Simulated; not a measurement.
# Ag3Ti, a composed functional: a self-consistent calculation at fixed positions

Program: an electronic-structure code (development build), plane waves with its own PAW datasets. The cell is a known structure type with other elements put in, at an estimated volume. It was generated, and needn't be a real material.

## Input

Lengths are in Å, energies in eV and positions fractional. Keys for the starting density, mixing and convergence are left out.

```yaml
crystal:
  lattice:
    - [4.097097, 0.0, 0.0]
    - [0.0, 4.097097, 0.0]
    - [0.0, 0.0, 4.097097]
  atoms:
    - { symbol: Ag, position: [0.0, 0.5, 0.5] }
    - { symbol: Ag, position: [0.5, 0.0, 0.5] }
    - { symbol: Ag, position: [0.5, 0.5, 0.0] }
    - { symbol: Ti, position: [0.0, 0.0, 0.0], spin: 1.0 }
kpoints:
  mp_grid: { grid: [5, 5, 5], shift: [0, 0, 0] }
magnetization:
  spin_polarized: true
scf:
  occupations: { method: fermi_dirac, width: 0.015 }
hamiltonian:
  pseudopotentials: { kind: paw }
  xc: { exchange: pbesol, correlation: pbesol, exx: { coeff: 0.179 } }
basis:
  ecutwfc: 420
```

## Result

- Free energy: -25091.7662 eV per cell, -6272.9416 eV per atom (its zero depends on the PAW datasets)
- Energy extrapolated to zero smearing: -25091.7662 eV per cell
- Valence electrons: 69
- k-points at the start of the run: 10
- Spin: collinear
- Total spin moment of the cell: about 2.1 μB

Electrons near each atom are the smooth valence density's integral over a sphere (radii in Å: Ag 1.40, Ti 1.40). The spheres may overlap, only waves up to 11 Å⁻¹ are summed, and the values aren't ionic charges. The spin moments are the program's own, from other spheres that don't overlap.

| Atom | Electrons | Spin moment, μB |
|---|---|---|
| Ag 1 | 18.20 | 0.09 |
| Ag 2 | 18.20 | 0.09 |
| Ag 3 | 18.20 | 0.09 |
| Ti 4 | 10.66 | 1.47 |

Long-wave Fourier components of the smooth valence density, as its integral over the cell times exp(-iG·r), in electrons:

| h k l | d, Å | Re | Im |
|---|---|---|---|
| 0 0 1 | 4.097 | -6.24 | 0.00 |
| 0 1 0 | 4.097 | -6.23 | 0.00 |
| 1 0 0 | 4.097 | -6.26 | 0.00 |
| 0 1 1 | 2.897 | -5.27 | 0.00 |
| 0 1 -1 | 2.897 | -5.27 | 0.00 |
| 1 0 1 | 2.897 | -5.30 | 0.00 |
| 1 0 -1 | 2.897 | -5.27 | 0.00 |
| 1 1 0 | 2.897 | -5.28 | 0.00 |
| 1 -1 0 | 2.897 | -5.28 | 0.00 |
| 1 1 1 | 2.365 | 36.5 | 0.00 |
| 1 1 -1 | 2.365 | 36.4 | 0.00 |
| 1 -1 1 | 2.365 | 36.5 | 0.00 |
| 1 -1 -1 | 2.365 | 36.4 | 0.00 |
| 0 0 2 | 2.049 | 30.9 | 0.00 |

This state isn't known to be the ground state.
